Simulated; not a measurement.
# I6Cs2Pt, a composed functional: a self-consistent calculation at fixed positions

Program: an electronic-structure code (development build), plane waves with its own PAW datasets. The cell is strained, with displaced atoms. It was generated, and needn't be a real material.

## Input

Lengths are in Å, energies in eV and positions fractional. Keys for the starting density, mixing and convergence are left out.

```yaml
crystal:
  lattice:
    - [-0.010012, 5.790296, 5.80177]
    - [5.78641, -0.000561, 5.79232]
    - [5.787024, 5.781459, -0.001175]
  atoms:
    - { symbol: I, position: [0.766858, 0.251345, 0.242066] }
    - { symbol: I, position: [0.243927, 0.770954, 0.206067] }
    - { symbol: I, position: [0.182227, 0.808404, 0.761008] }
    - { symbol: I, position: [0.797261, 0.203172, 0.765145] }
    - { symbol: I, position: [0.248689, 0.242335, 0.767621] }
    - { symbol: I, position: [0.79054, 0.766298, 0.215676] }
    - { symbol: Cs, position: [0.207767, 0.246692, 0.268885] }
    - { symbol: Cs, position: [0.731161, 0.757923, 0.774737] }
    - { symbol: Pt, position: [0.981623, 0.020869, 0.00481] }
kpoints:
  mp_grid: { grid: [3, 3, 3], shift: [0.0, 0.5, 0.5] }
magnetization:
  spin_polarized: false
scf:
  occupations: { method: fermi_dirac }
  lower_state_search: "off"
hamiltonian:
  pseudopotentials: { kind: paw }
  xc: { exchange: r2scan, correlation: pbe }
basis:
  ecutwfc: 500
```

## Result

- Free energy: -69079.3843 eV per cell, -7675.4871 eV per atom (its zero depends on the PAW datasets)
- Energy extrapolated to zero smearing: -69079.3813 eV per cell
- Valence electrons: 138
- k-points at the start of the run: 14
- Spin: not polarised

Electrons near each atom are the smooth valence density's integral over a sphere (radii in Å: I 1.40, Cs 1.40, Pt 1.40). The spheres may overlap, only waves up to 11 Å⁻¹ are summed, and the values aren't ionic charges.

| Atom | Electrons |
|---|---|
| I 1 | 15.11 |
| I 2 | 15.12 |
| I 3 | 15.12 |
| I 4 | 15.21 |
| I 5 | 15.07 |
| I 6 | 15.12 |
| Cs 7 | 6.69 |
| Cs 8 | 6.69 |
| Pt 9 | 17.05 |

Long-wave Fourier components of the smooth valence density, as the integral over the cell of the density times exp(-iG·r), in electrons:

| h k l | d, Å | Re | Im |
|---|---|---|---|
| 1 0 0 | 6.699 | 33.7 | 2.10 |
| 0 0 1 | 6.685 | 28.5 | 0.20 |
| 0 1 0 | 6.684 | 30.3 | -2.68 |
| 1 1 1 | 6.683 | 19.0 | -0.83 |
| 1 1 0 | 5.798 | 32.6 | -0.41 |
| 0 1 1 | 5.792 | 32.4 | 10.7 |
| 1 0 1 | 5.786 | 32.4 | 3.87 |
| 1 0 -1 | 4.101 | -0.53 | -0.20 |
| 2 1 1 | 4.098 | -1.91 | 13.6 |
| 1 -1 0 | 4.097 | 2.93 | 0.02 |
| 1 2 1 | 4.094 | -1.72 | 9.62 |
| 0 1 -1 | 4.093 | -0.39 | -2.41 |
| 1 1 2 | 4.090 | -1.28 | -5.04 |
| 2 1 0 | 3.499 | 14.0 | 3.35 |

This state isn't known to be the ground state.
